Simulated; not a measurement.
# Br6Er4N2, r2SCAN: a self-consistent calculation at fixed positions

Program: an electronic-structure code (development build), plane waves with its own PAW datasets. The cell is a known structure type with other elements put in, then strained and with its atoms displaced. It was generated, and needn't be a real material.

## Input

Lengths are in Å, energies in eV and positions fractional. Keys for the starting density, mixing and convergence are left out.

```yaml
crystal:
  lattice:
    - [0.000642, 4.018507, 0.001584]
    - [7.910556, -2.007984, -0.010395]
    - [-2.887044, 2.005116, -9.243986]
  atoms:
    - { symbol: Br, position: [0.771128, 0.635083, 0.099976] }
    - { symbol: Br, position: [0.231936, 0.346193, 0.887522] }
    - { symbol: Br, position: [0.961848, 0.603613, 0.722478] }
    - { symbol: Br, position: [0.083134, 0.356925, 0.252274] }
    - { symbol: Br, position: [0.612498, 0.791302, 0.49123] }
    - { symbol: Br, position: [0.32084, 0.20281, 0.525747] }
    - { symbol: Er, position: [0.137602, 0.970364, 0.700878] }
    - { symbol: Er, position: [0.874514, 0.007311, 0.292196] }
    - { symbol: "N", position: [0.559547, 0.00299, 0.854391] }
    - { symbol: "N", position: [0.402915, 0.999094, 0.170475] }
    - { symbol: Er, position: [0.404833, 0.764452, 0.951019] }
    - { symbol: Er, position: [0.61029, 0.258597, 0.040738] }
kpoints:
  mp_grid: { grid: [5, 3, 2], shift: [0.0, 0.5, 0.0] }
magnetization:
  spin_polarized: false
scf:
  occupations: { method: fermi_dirac }
  lower_state_search: standard
hamiltonian:
  pseudopotentials: { kind: paw }
  xc: r2scan
basis:
  ecutwfc: 500
```

## Result

- Free energy: -65933.9308 eV per cell, -5494.4942 eV per atom (its zero depends on the PAW datasets)
- Energy extrapolated to zero smearing: -65933.2177 eV per cell
- Valence electrons: 140
- k-points at the start of the run: 16
- Spin: not polarised

Electrons near each atom are the smooth valence density's integral over a sphere (radii in Å: Br 1.40, Er 1.40, N 1.02). The spheres may overlap, only waves up to 11 Å⁻¹ are summed, and the values aren't ionic charges.

| Atom | Electrons |
|---|---|
| Br 1 | 6.25 |
| Br 2 | 6.28 |
| Br 3 | 6.13 |
| Br 4 | 6.19 |
| Br 5 | 6.17 |
| Br 6 | 6.14 |
| Er 7 | 19.86 |
| Er 8 | 19.92 |
| N 9 | 4.73 |
| N 10 | 4.70 |
| Er 11 | 19.94 |
| Er 12 | 20.02 |

Long-wave Fourier components of the smooth valence density, as its integral over the cell times exp(-iG·r), in electrons:

| h k l | d, Å | Re | Im |
|---|---|---|---|
| 0 0 1 | 9.248 | 29.4 | 1.35 |
| 0 1 0 | 7.554 | 37.4 | 1.19 |
| 0 1 -1 | 6.948 | 3.21 | -1.25 |
| 0 1 1 | 5.149 | -27.1 | -2.60 |
| 0 0 2 | 4.624 | -1.04 | -1.54 |
| 0 1 -2 | 4.599 | -14.8 | -3.34 |
| 0 2 -1 | 3.929 | -27.0 | 4.94 |
| 1 0 0 | 3.861 | -7.69 | -2.66 |
| 1 -1 1 | 3.860 | -9.49 | -5.50 |
| 0 2 0 | 3.777 | -1.32 | 8.61 |
| 1 -1 0 | 3.744 | -1.12 | -2.14 |
| 1 0 1 | 3.743 | -2.55 | 1.10 |
| 0 1 2 | 3.507 | -32.9 | 0.31 |
| 0 2 -2 | 3.474 | -55.9 | 1.29 |

This state isn't known to be the ground state.
